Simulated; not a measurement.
# Ag2Y2Te4, a composed functional: a self-consistent calculation at fixed positions

Program: an electronic-structure code (development build), plane waves with its own PAW datasets. The cell is a known structure type with other elements put in, at an estimated volume. It was generated, and needn't be a real material.

## Input

Lengths are in Å, energies in eV and positions fractional. Keys for the starting density, mixing and convergence are left out.

```yaml
crystal:
  lattice:
    - [4.446105, 0.0, 0.0]
    - [0.0, 4.446105, 0.0]
    - [0.0, 0.0, 11.002554]
  atoms:
    - { symbol: Ag, position: [0.75, 0.25, 0.0] }
    - { symbol: Ag, position: [0.25, 0.75, 0.0] }
    - { symbol: "Y", position: [0.25, 0.25, 0.7651] }
    - { symbol: "Y", position: [0.75, 0.75, 0.2349] }
    - { symbol: Te, position: [0.25, 0.25, 0.322] }
    - { symbol: Te, position: [0.75, 0.75, 0.678] }
    - { symbol: Te, position: [0.75, 0.25, 0.5] }
    - { symbol: Te, position: [0.25, 0.75, 0.5] }
kpoints:
  mp_grid: { grid: [3, 3, 1], shift: [0, 0, 0] }
magnetization:
  spin_polarized: false
scf:
  occupations: { method: fermi_dirac, width: 0.0483 }
hamiltonian:
  pseudopotentials: { kind: paw }
  xc: { preset: r2scan0, exx: 0.238 }
basis:
  ecutwfc: 500
```

## Result

The hybrid ran on the mesh above. Its free energy and density were then corrected to a 4×4×2 mesh, by adding the change that an r2SCAN run showed between the two meshes.

- Free energy: -50903.4792 eV per cell, -6362.9349 eV per atom (its zero depends on the PAW datasets)
- Valence electrons: 124
- k-points at the start of the run: 3
- Spin: not polarised

Electrons near each atom are the smooth valence density's integral over a sphere (radii in Å: Ag 1.40, Y 1.40, Te 1.40). The spheres may overlap, only waves up to 11 Å⁻¹ are summed, and the values aren't ionic charges.

| Atom | Electrons |
|---|---|
| Ag 1 | 17.94 |
| Ag 2 | 17.94 |
| Y 3 | 8.59 |
| Y 4 | 8.59 |
| Te 5 | 14.27 |
| Te 6 | 14.27 |
| Te 7 | 14.14 |
| Te 8 | 14.14 |

Long-wave Fourier components of the smooth valence density, as its integral over the cell times exp(-iG·r), in electrons:

| h k l | d, Å | Re | Im |
|---|---|---|---|
| 0 0 1 | 11.003 | -5.15 | 0.00 |
| 0 0 2 | 5.501 | 27.3 | 0.00 |
| 0 1 1 | 4.122 | -7.58 | 0.00 |
| 0 1 -1 | 4.122 | 7.58 | 0.00 |
| 1 0 1 | 4.122 | -7.58 | 0.00 |
| 1 0 -1 | 4.122 | 7.58 | 0.00 |
| 0 0 3 | 3.667 | 24.9 | 0.00 |
| 0 1 2 | 3.458 | 18.6 | 0.00 |
| 0 1 -2 | 3.458 | -18.6 | 0.00 |
| 1 0 2 | 3.458 | 18.6 | 0.00 |
| 1 0 -2 | 3.458 | -18.6 | 0.00 |
| 1 1 0 | 3.144 | 15.2 | 0.00 |
| 1 -1 0 | 3.144 | -15.2 | 0.00 |
| 1 1 1 | 3.023 | 13.9 | 0.00 |

This state isn't known to be the ground state.
